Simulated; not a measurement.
# LaSb, r2SCAN: a self-consistent calculation at fixed positions

Program: an electronic-structure code (development build), plane waves with its own PAW datasets. The cell is a known structure type with other elements put in, then strained and with its atoms displaced. It was generated, and needn't be a real material.

## Input

Lengths are in Å, energies in eV and positions fractional. Keys for the starting density, mixing and convergence are left out.

```yaml
crystal:
  lattice:
    - [-0.066515, 3.119394, 3.200404]
    - [3.1715, -0.067332, 3.201221]
    - [3.206186, 3.154897, -0.102017]
  atoms:
    - { symbol: La, position: [0.001457, 0.022738, 0.95275] }
    - { symbol: Sb, position: [0.474551, 0.512738, 0.504087] }
kpoints:
  mp_grid: { grid: [5, 5, 5], shift: [0.5, 0.5, 0.0] }
magnetization:
  spin_polarized: false
scf:
  occupations: { method: fermi_dirac }
  lower_state_search: "off"
hamiltonian:
  pseudopotentials: { kind: paw }
  xc: r2scan
basis:
  ecutwfc: 500
```

## Result

- Free energy: -12766.7258 eV per cell, -6383.3629 eV per atom (its zero depends on the PAW datasets)
- Energy extrapolated to zero smearing: -12766.7240 eV per cell
- Valence electrons: 26
- k-points at the start of the run: 63
- Spin: not polarised

Electrons near each atom are the smooth valence density's integral over a sphere (radii in Å: La 1.40, Sb 1.40). The spheres may overlap, only waves up to 11 Å⁻¹ are summed, and the values aren't ionic charges.

| Atom | Electrons |
|---|---|
| La 1 | 8.18 |
| Sb 2 | 13.34 |

Long-wave Fourier components of the smooth valence density, as its integral over the cell times exp(-iG·r), in electrons:

| h k l | d, Å | Re | Im |
|---|---|---|---|
| 0 0 1 | 3.776 | -5.37 | 1.90 |
| 0 1 0 | 3.725 | -5.14 | 0.07 |
| 1 0 0 | 3.722 | -4.98 | -1.74 |
| 1 1 1 | 3.621 | -5.13 | 0.20 |
| 1 1 0 | 3.249 | 14.0 | 0.10 |
| 0 1 1 | 3.221 | 13.8 | -0.34 |
| 1 0 1 | 3.170 | 13.4 | 2.46 |
| 1 0 -1 | 2.324 | 8.99 | 0.57 |
| 0 1 -1 | 2.306 | 8.87 | -1.34 |
| 1 -1 0 | 2.271 | 8.66 | 1.88 |
| 1 2 1 | 2.252 | 8.78 | -0.17 |
| 1 1 2 | 2.247 | 8.53 | 1.10 |
| 2 1 1 | 2.233 | 8.49 | 1.68 |
| 1 1 -1 | 1.986 | -4.40 | -1.24 |

This state isn't known to be the ground state.
